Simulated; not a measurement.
# Fe4C8SrHg, a composed functional +U: a self-consistent calculation at fixed positions

Program: an electronic-structure code (development build), plane waves with its own PAW datasets. The cell is a slab in vacuum. It was generated, and needn't be a real material.

## Input

Lengths are in Å, energies in eV and positions fractional. Keys for the starting density, mixing and convergence are left out.

```yaml
crystal:
  lattice:
    - [5.149777, 0.0, 0.0]
    - [-0.000843, -7.639779, 0.0]
    - [0.0, 0.0, 20.12356954]
  atoms:
    - { symbol: Fe, position: [0.420403, 0.228175, 0.42364649] }
    - { symbol: Fe, position: [0.415132, 0.765855, 0.42239027] }
    - { symbol: Fe, position: [0.936299, 0.774158, 0.49311544] }
    - { symbol: Fe, position: [0.90329, 0.221062, 0.49716556] }
    - { symbol: C, position: [0.588157, 0.300261, 0.49050282] }
    - { symbol: C, position: [0.091403, 0.282341, 0.42817842] }
    - { symbol: C, position: [0.07218, 0.297983, 0.57432209] }
    - { symbol: C, position: [0.251653, 0.708128, 0.49436768] }
    - { symbol: C, position: [0.75163, 0.704546, 0.42805519] }
    - { symbol: C, position: [0.758793, 0.699261, 0.5716721] }
    - { symbol: C, position: [0.43986, 0.998358, 0.42463398] }
    - { symbol: C, position: [0.902935, 0.011294, 0.49776186] }
    - { symbol: Sr, position: [0.413593, 0.503531, 0.57190904] }
    - { symbol: Hg, position: [0.408337, 0.999166, 0.57760973] }
kpoints:
  mp_grid: { grid: [4, 3, 1], shift: [0.5, 0.5, 0.0] }
magnetization:
  spin_polarized: false
scf:
  occupations: { method: fermi_dirac }
  lower_state_search: "off"
hamiltonian:
  pseudopotentials: { kind: paw }
  xc: { exchange: r2scan, correlation: pbesol }
  hubbard:
    projectors: all-electron-ortho-atomic
    sites: [{ species: Fe, l: d, u_eff: 6.42 }]
efield:
  axis: 3
  dipole_correction: true
  amplitude: -0.275
basis:
  ecutwfc: 500
```

## Result

- Free energy: -37330.2643 eV per cell, -2666.4474 eV per atom (its zero depends on the PAW datasets)
- Energy extrapolated to zero smearing: -37330.1831 eV per cell
- Valence electrons: 126
- k-points at the start of the run: 6
- Spin: not polarised

Electrons near each atom are the smooth valence density's integral over a sphere (radii in Å: Fe 1.40, C 1.06, Sr 1.40, Hg 1.40). The spheres may overlap, only waves up to 11 Å⁻¹ are summed, and the values aren't ionic charges.

| Atom | Electrons |
|---|---|
| Fe 1 | 17.03 |
| Fe 2 | 16.74 |
| Fe 3 | 17.48 |
| Fe 4 | 17.79 |
| C 5 | 4.00 |
| C 6 | 3.72 |
| C 7 | 3.38 |
| C 8 | 4.03 |
| C 9 | 3.73 |
| C 10 | 3.35 |
| C 11 | 3.70 |
| C 12 | 3.94 |
| Sr 13 | 8.30 |
| Hg 14 | 18.43 |

Eigenvalues of the Hubbard occupation matrices (for one spin):

- Fe 1 3d: 0.40 0.51 0.76 0.81 0.90
- Fe 2 3d: 0.24 0.44 0.83 0.89 0.93
- Fe 3 3d: 0.52 0.58 0.66 0.77 0.83
- Fe 4 3d: 0.59 0.62 0.66 0.74 0.77

Long-wave Fourier components of the smooth valence density, as its integral over the cell times exp(-iG·r), in electrons:

| h k l | d, Å | Re | Im |
|---|---|---|---|
| 0 0 1 | 20.124 | -116 | -4.31 |
| 0 0 2 | 10.062 | 87.8 | 8.05 |
| 0 1 0 | 7.640 | 19.8 | 0.11 |
| 0 1 1 | 7.142 | -17.6 | 1.26 |
| 0 1 -1 | 7.142 | -18.2 | -1.39 |
| 0 0 3 | 6.708 | -51.0 | -10.6 |
| 0 1 2 | 6.085 | 12.3 | -2.24 |
| 0 1 -2 | 6.085 | 13.4 | 2.10 |
| 1 0 0 | 5.150 | -17.2 | -10.7 |
| 0 1 3 | 5.041 | -5.58 | 2.50 |
| 0 1 -3 | 5.041 | -6.92 | -1.99 |
| 0 0 4 | 5.031 | 15.5 | 11.5 |
| 1 0 1 | 4.989 | 11.6 | 10.8 |
| 1 0 -1 | 4.989 | 13.2 | 4.79 |

This state isn't known to be the ground state.
